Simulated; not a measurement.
# Si2PrRu2, PBE: a self-consistent calculation at fixed positions

Program: an electronic-structure code (development build), plane waves with its own PAW datasets. The cell is a crystal's, with a point defect. It was generated, and needn't be a real material.

## Input

Lengths are in Å, energies in eV and positions fractional. Keys for the starting density, mixing and convergence are left out.

```yaml
crystal:
  lattice:
    - [-0.075463, 4.139092, 0.019372]
    - [4.314098, -0.075463, -0.045731]
    - [2.172559, 2.009261, -4.937374]
  atoms:
    - { symbol: Si, position: [0.367579, 0.388083, 0.274437] }
    - { symbol: Si, position: [0.601105, 0.643263, 0.730213] }
    - { symbol: Pr, position: [0.987422, 0.02202, 0.980835] }
    - { symbol: Ru, position: [0.783558, 0.268227, 0.491013] }
    - { symbol: Ru, position: [0.259433, 0.76717, 0.510814] }
kpoints:
  mp_grid: { grid: [5, 5, 4], shift: [0.5, 0.5, 0.0] }
magnetization:
  spin_polarized: false
scf:
  occupations: { method: fermi_dirac }
  lower_state_search: "off"
hamiltonian:
  pseudopotentials: { kind: paw }
  xc: pbe
basis:
  ecutwfc: 420
```

## Result

- Free energy: -19966.8637 eV per cell, -3993.3727 eV per atom (its zero depends on the PAW datasets)
- Energy extrapolated to zero smearing: -19966.6563 eV per cell
- Valence electrons: 53
- k-points at the start of the run: 51
- Spin: not polarised

Electrons near each atom are the smooth valence density's integral over a sphere (radii in Å: Si 1.40, Pr 1.40, Ru 1.40). The spheres may overlap, only waves up to 11 Å⁻¹ are summed, and the values aren't ionic charges.

| Atom | Electrons |
|---|---|
| Si 1 | 3.90 |
| Si 2 | 3.98 |
| Pr 3 | 10.39 |
| Ru 4 | 15.43 |
| Ru 5 | 15.47 |

Long-wave Fourier components of the smooth valence density, as its integral over the cell times exp(-iG·r), in electrons:

| h k l | d, Å | Re | Im |
|---|---|---|---|
| 0 0 1 | 4.923 | -17.9 | 1.28 |
| 0 1 1 | 3.980 | 3.95 | 0.30 |
| 0 1 0 | 3.919 | 4.83 | -0.78 |
| 1 0 0 | 3.826 | 6.48 | 0.08 |
| 1 0 1 | 3.802 | 4.96 | 1.36 |
| 1 -1 0 | 3.039 | -11.8 | 2.21 |
| 1 1 1 | 2.933 | -11.0 | 5.11 |
| 0 1 2 | 2.639 | 7.79 | 0.06 |
| 1 -1 -1 | 2.611 | 20.9 | 0.07 |
| 0 1 -1 | 2.585 | 6.36 | -1.32 |
| 1 0 -1 | 2.582 | 3.07 | 0.25 |
| 1 -1 1 | 2.562 | 20.1 | 0.82 |
| 1 0 2 | 2.560 | 4.36 | 1.57 |
| 1 1 2 | 2.529 | 19.3 | -3.40 |

This state isn't known to be the ground state.
